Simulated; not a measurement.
# Se8As2Ag6, r2SCAN: a self-consistent calculation at fixed positions

Program: an electronic-structure code (development build), plane waves with its own PAW datasets. The cell is a known structure type with other elements put in, at an estimated volume. It was generated, and needn't be a real material.

## Input

Lengths are in Å, energies in eV and positions fractional. Keys for the starting density, mixing and convergence are left out.

```yaml
crystal:
  lattice:
    - [7.660054, 0.0, 0.0]
    - [0.0, 6.634928, 0.0]
    - [0.0, 0.0, 6.354986]
  atoms:
    - { symbol: Se, position: [0.5, 0.35974, 0.13075] }
    - { symbol: Se, position: [0.0, 0.64026, 0.63075] }
    - { symbol: Se, position: [0.2565, 0.13423, 0.63259] }
    - { symbol: Se, position: [0.2435, 0.86577, 0.13259] }
    - { symbol: Se, position: [0.7435, 0.13423, 0.63259] }
    - { symbol: Se, position: [0.7565, 0.86577, 0.13259] }
    - { symbol: As, position: [0.5, 0.67035, 0.9906] }
    - { symbol: As, position: [0.0, 0.32965, 0.4906] }
    - { symbol: Ag, position: [0.5, 0.35189, 0.49937] }
    - { symbol: Ag, position: [0.0, 0.64811, 0.99937] }
    - { symbol: Se, position: [0.5, 0.68123, 0.65521] }
    - { symbol: Se, position: [0.0, 0.31877, 0.15521] }
    - { symbol: Ag, position: [0.2536, 0.17207, 0.9864] }
    - { symbol: Ag, position: [0.2464, 0.82793, 0.4864] }
    - { symbol: Ag, position: [0.7464, 0.17207, 0.9864] }
    - { symbol: Ag, position: [0.7536, 0.82793, 0.4864] }
kpoints:
  mp_grid: { grid: [3, 3, 3], shift: [0.5, 0.5, 0.5] }
magnetization:
  spin_polarized: false
scf:
  occupations: { method: fermi_dirac }
  lower_state_search: "off"
hamiltonian:
  pseudopotentials: { kind: paw }
  xc: r2scan
basis:
  ecutwfc: 500
```

## Result

- Free energy: -99171.1157 eV per cell, -6198.1947 eV per atom (its zero depends on the PAW datasets)
- Energy extrapolated to zero smearing: -99171.0907 eV per cell
- Valence electrons: 272
- k-points at the start of the run: 8
- Spin: not polarised

Electrons near each atom are the smooth valence density's integral over a sphere (radii in Å: Se 1.40, As 1.40, Ag 1.40). The spheres may overlap, only waves up to 11 Å⁻¹ are summed, and the values aren't ionic charges.

| Atom | Electrons |
|---|---|
| Se 1 | 15.47 |
| Se 2 | 15.47 |
| Se 3 | 15.50 |
| Se 4 | 15.50 |
| Se 5 | 15.50 |
| Se 6 | 15.50 |
| As 7 | 14.44 |
| As 8 | 14.44 |
| Ag 9 | 18.41 |
| Ag 10 | 18.41 |
| Se 11 | 15.59 |
| Se 12 | 15.59 |
| Ag 13 | 18.66 |
| Ag 14 | 18.66 |
| Ag 15 | 18.66 |
| Ag 16 | 18.66 |

Long-wave Fourier components of the smooth valence density, as its integral over the cell times exp(-iG·r), in electrons:

| h k l | d, Å | Re | Im |
|---|---|---|---|
| 0 1 0 | 6.635 | 6.91 | 0.00 |
| 1 1 0 | 5.015 | 0.00 | 3.13 |
| 1 -1 0 | 5.015 | 0.00 | -3.13 |
| 1 0 1 | 4.891 | 3.94 | -5.67 |
| 1 0 -1 | 4.891 | 3.94 | 5.67 |
| 0 1 1 | 4.589 | -2.20 | -9.34 |
| 0 1 -1 | 4.589 | 2.20 | -9.34 |
| 1 1 1 | 3.937 | -1.37 | -3.40 |
| 1 1 -1 | 3.937 | -1.37 | 3.40 |
| 1 -1 1 | 3.937 | -1.37 | -3.40 |
| 1 -1 -1 | 3.937 | -1.37 | 3.40 |
| 2 0 0 | 3.830 | -6.43 | 0.00 |
| 0 2 0 | 3.317 | -73.9 | 0.00 |
| 2 1 0 | 3.317 | -107 | 0.00 |

This state isn't known to be the ground state.
